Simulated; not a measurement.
# Si2F2Tb, a composed functional: a self-consistent calculation at fixed positions

Program: an electronic-structure code (development build), plane waves with its own PAW datasets. The cell is a known structure type with other elements put in, then strained and with its atoms displaced. It was generated, and needn't be a real material.

## Input

Lengths are in Å, energies in eV and positions fractional. Keys for the starting density, mixing and convergence are left out.

```yaml
crystal:
  lattice:
    - [0.009742, 4.061991, 0.018284]
    - [4.126408, 0.009742, -0.024445]
    - [2.096582, 2.014545, -4.797813]
  atoms:
    - { symbol: Si, position: [0.355335, 0.407928, 0.233963] }
    - { symbol: Si, position: [0.618899, 0.611501, 0.784603] }
    - { symbol: F, position: [0.7371, 0.230988, 0.491455] }
    - { symbol: F, position: [0.262956, 0.77741, 0.511167] }
    - { symbol: Tb, position: [0.99023, 0.979098, 0.98572] }
kpoints:
  mp_grid: { grid: [5, 5, 4], shift: [0.0, 0.5, 0.0] }
magnetization:
  spin_polarized: false
scf:
  occupations: { method: gaussian, width: 0.1364 }
  lower_state_search: "off"
hamiltonian:
  pseudopotentials: { kind: paw }
  xc: { exchange: b88, correlation: lda }
basis:
  ecutwfc: 420
```

## Result

- Free energy: -12986.6258 eV per cell, -2597.3252 eV per atom (its zero depends on the PAW datasets)
- Energy extrapolated to zero smearing: -12986.5540 eV per cell
- Valence electrons: 41
- k-points at the start of the run: 51
- Spin: not polarised

Electrons near each atom are the smooth valence density's integral over a sphere (radii in Å: Si 1.40, F 0.96, Tb 1.40). The spheres may overlap, only waves up to 11 Å⁻¹ are summed, and the values aren't ionic charges.

| Atom | Electrons |
|---|---|
| Si 1 | 3.25 |
| Si 2 | 3.30 |
| F 3 | 6.68 |
| F 4 | 6.67 |
| Tb 5 | 16.87 |

Long-wave Fourier components of the smooth valence density, as its integral over the cell times exp(-iG·r), in electrons:

| h k l | d, Å | Re | Im |
|---|---|---|---|
| 0 0 1 | 4.794 | 3.48 | 1.44 |
| 0 1 1 | 3.807 | 8.08 | 3.40 |
| 0 1 0 | 3.774 | 12.2 | 1.94 |
| 1 0 0 | 3.752 | 9.96 | 0.64 |
| 1 0 1 | 3.728 | 12.0 | 1.95 |
| 1 1 1 | 2.902 | 2.43 | 3.43 |
| 1 -1 0 | 2.888 | 2.31 | -0.82 |
| 0 1 2 | 2.542 | 12.8 | 2.96 |
| 1 0 -1 | 2.523 | 10.9 | -0.24 |
| 0 1 -1 | 2.512 | 9.57 | 0.46 |
| 1 0 2 | 2.501 | 8.00 | 2.39 |
| 1 -1 -1 | 2.490 | 19.7 | -1.23 |
| 1 1 2 | 2.485 | 18.8 | 3.19 |
| 1 1 0 | 2.480 | 19.6 | 1.64 |

A later search on this cell and these settings reached a state 31 meV per atom lower, so the state above isn't the ground state.
